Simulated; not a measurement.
# Be8Te8, r2SCAN: a self-consistent calculation at fixed positions

Program: an electronic-structure code (development build), plane waves with its own PAW datasets. The cell is strained, with displaced atoms. It was generated, and needn't be a real material.

## Input

Lengths are in Å, energies in eV and positions fractional. Keys for the starting density, mixing and convergence are left out.

```yaml
crystal:
  lattice:
    - [-2.740477, 5.480627, 2.741394]
    - [5.475589, -0.000814, 5.479051]
    - [2.739095, 5.480059, -2.74164]
  atoms:
    - { symbol: Be, position: [0.925798, 0.014496, 0.019781] }
    - { symbol: Be, position: [0.030957, 0.514467, 0.015263] }
    - { symbol: Be, position: [0.471697, 0.495112, 0.486248] }
    - { symbol: Be, position: [0.505291, 0.738228, 0.985709] }
    - { symbol: Be, position: [0.477055, 0.979924, 0.508032] }
    - { symbol: Be, position: [0.546756, 0.234574, 0.991262] }
    - { symbol: Be, position: [0.036605, 0.251377, 0.487759] }
    - { symbol: Be, position: [0.002561, 0.764458, 0.493054] }
    - { symbol: Te, position: [0.121419, 0.272647, 0.174003] }
    - { symbol: Te, position: [0.092354, 0.761905, 0.134159] }
    - { symbol: Te, position: [0.618618, 0.724568, 0.615749] }
    - { symbol: Te, position: [0.611154, 0.977878, 0.100444] }
    - { symbol: Te, position: [0.57909, 0.253749, 0.649658] }
    - { symbol: Te, position: [0.621917, 0.467311, 0.107121] }
    - { symbol: Te, position: [0.131318, 0.504278, 0.643121] }
    - { symbol: Te, position: [0.139934, 0.025969, 0.63847] }
kpoints:
  mp_grid: { grid: [3, 3, 3], shift: [0.0, 0.5, 0.0] }
magnetization:
  spin_polarized: false
scf:
  occupations: { method: fermi_dirac }
hamiltonian:
  pseudopotentials: { kind: paw }
  xc: r2scan
basis:
  ecutwfc: 500
```

## Result

- Free energy: -56707.1790 eV per cell, -3544.1987 eV per atom (its zero depends on the PAW datasets)
- Energy extrapolated to zero smearing: -56707.1789 eV per cell
- Valence electrons: 144
- k-points at the start of the run: 14
- Spin: not polarised

Electrons near each atom are the smooth valence density's integral over a sphere (radii in Å: Be 1.31, Te 1.40). The spheres may overlap, only waves up to 11 Å⁻¹ are summed, and the values aren't ionic charges.

| Atom | Electrons |
|---|---|
| Be 1 | 2.17 |
| Be 2 | 2.20 |
| Be 3 | 2.29 |
| Be 4 | 2.05 |
| Be 5 | 2.06 |
| Be 6 | 2.53 |
| Be 7 | 2.47 |
| Be 8 | 1.91 |
| Te 9 | 14.44 |
| Te 10 | 14.41 |
| Te 11 | 14.37 |
| Te 12 | 14.58 |
| Te 13 | 14.34 |
| Te 14 | 14.41 |
| Te 15 | 14.42 |
| Te 16 | 14.43 |

Long-wave Fourier components of the smooth valence density, as its integral over the cell times exp(-iG·r), in electrons:

| h k l | d, Å | Re | Im |
|---|---|---|---|
| 0 1 0 | 7.746 | -3.56 | -2.94 |
| 1 0 0 | 6.329 | -3.23 | -3.52 |
| 0 0 1 | 6.329 | 1.45 | 2.07 |
| 1 0 1 | 5.480 | 0.60 | 0.78 |
| 0 1 -1 | 4.902 | 0.85 | 1.76 |
| 1 1 0 | 4.902 | -4.84 | 1.99 |
| 1 -1 0 | 4.900 | 4.68 | -3.63 |
| 0 1 1 | 4.899 | 2.50 | 0.63 |
| 1 -1 1 | 4.474 | -4.14 | -1.41 |
| 1 1 1 | 4.473 | 2.52 | 7.69 |
| 1 0 -1 | 3.876 | -2.09 | 13.9 |
| 0 2 0 | 3.873 | -0.86 | 5.09 |
| 1 1 -1 | 3.467 | 3.05 | 4.23 |
| 1 -1 -1 | 3.465 | -8.73 | -2.55 |

This state isn't known to be the ground state.
